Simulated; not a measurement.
# BTm, PBE: a self-consistent calculation at fixed positions

Program: an electronic-structure code (development build), plane waves with its own PAW datasets. The cell is a known structure type with other elements put in, then strained and with its atoms displaced. It was generated, and needn't be a real material.

## Input

Lengths are in Å, energies in eV and positions fractional. Keys for the starting density, mixing and convergence are left out.

```yaml
crystal:
  lattice:
    - [0.010516, 2.507766, 2.521349]
    - [2.496837, 0.020301, 2.511564]
    - [2.515051, 2.516196, 0.002087]
  atoms:
    - { symbol: B, position: [0.001378, 0.002925, 0.97838] }
    - { symbol: Tm, position: [0.48903, 0.517286, 0.510498] }
kpoints:
  mp_grid: { grid: [6, 6, 6], shift: [0.5, 0.0, 0.5] }
magnetization:
  spin_polarized: false
scf:
  occupations: { method: fermi_dirac }
  lower_state_search: "off"
hamiltonian:
  pseudopotentials: { kind: paw }
  xc: pbe
basis:
  ecutwfc: 420
```

## Result

- Free energy: -13066.0994 eV per cell, -6533.0497 eV per atom (its zero depends on the PAW datasets)
- Energy extrapolated to zero smearing: -13065.9488 eV per cell
- Valence electrons: 26
- k-points at the start of the run: 108
- Spin: not polarised

Electrons near each atom are the smooth valence density's integral over a sphere (radii in Å: B 1.15, Tm 1.40). The spheres may overlap, only waves up to 11 Å⁻¹ are summed, and the values aren't ionic charges.

| Atom | Electrons |
|---|---|
| B 1 | 2.67 |
| Tm 2 | 21.14 |

Long-wave Fourier components of the smooth valence density, as its integral over the cell times exp(-iG·r), in electrons:

| h k l | d, Å | Re | Im |
|---|---|---|---|
| 1 1 1 | 2.906 | -14.0 | 1.79 |
| 0 0 1 | 2.903 | -14.1 | 1.22 |
| 1 0 0 | 2.890 | -14.0 | -1.08 |
| 0 1 0 | 2.875 | -13.9 | 1.65 |
| 1 1 0 | 2.515 | 15.0 | -0.58 |
| 1 0 1 | 2.502 | 14.9 | 0.18 |
| 0 1 1 | 2.501 | 14.7 | -2.27 |
| 1 1 2 | 1.779 | 10.2 | -1.68 |
| 2 1 1 | 1.778 | 10.4 | -0.35 |
| 1 0 -1 | 1.776 | 10.3 | 1.33 |
| 1 2 1 | 1.771 | 10.1 | -2.13 |
| 0 1 -1 | 1.770 | 10.3 | -0.47 |
| 1 -1 0 | 1.758 | 10.1 | 1.77 |
| 2 2 1 | 1.518 | -8.11 | 1.21 |

This state isn't known to be the ground state.
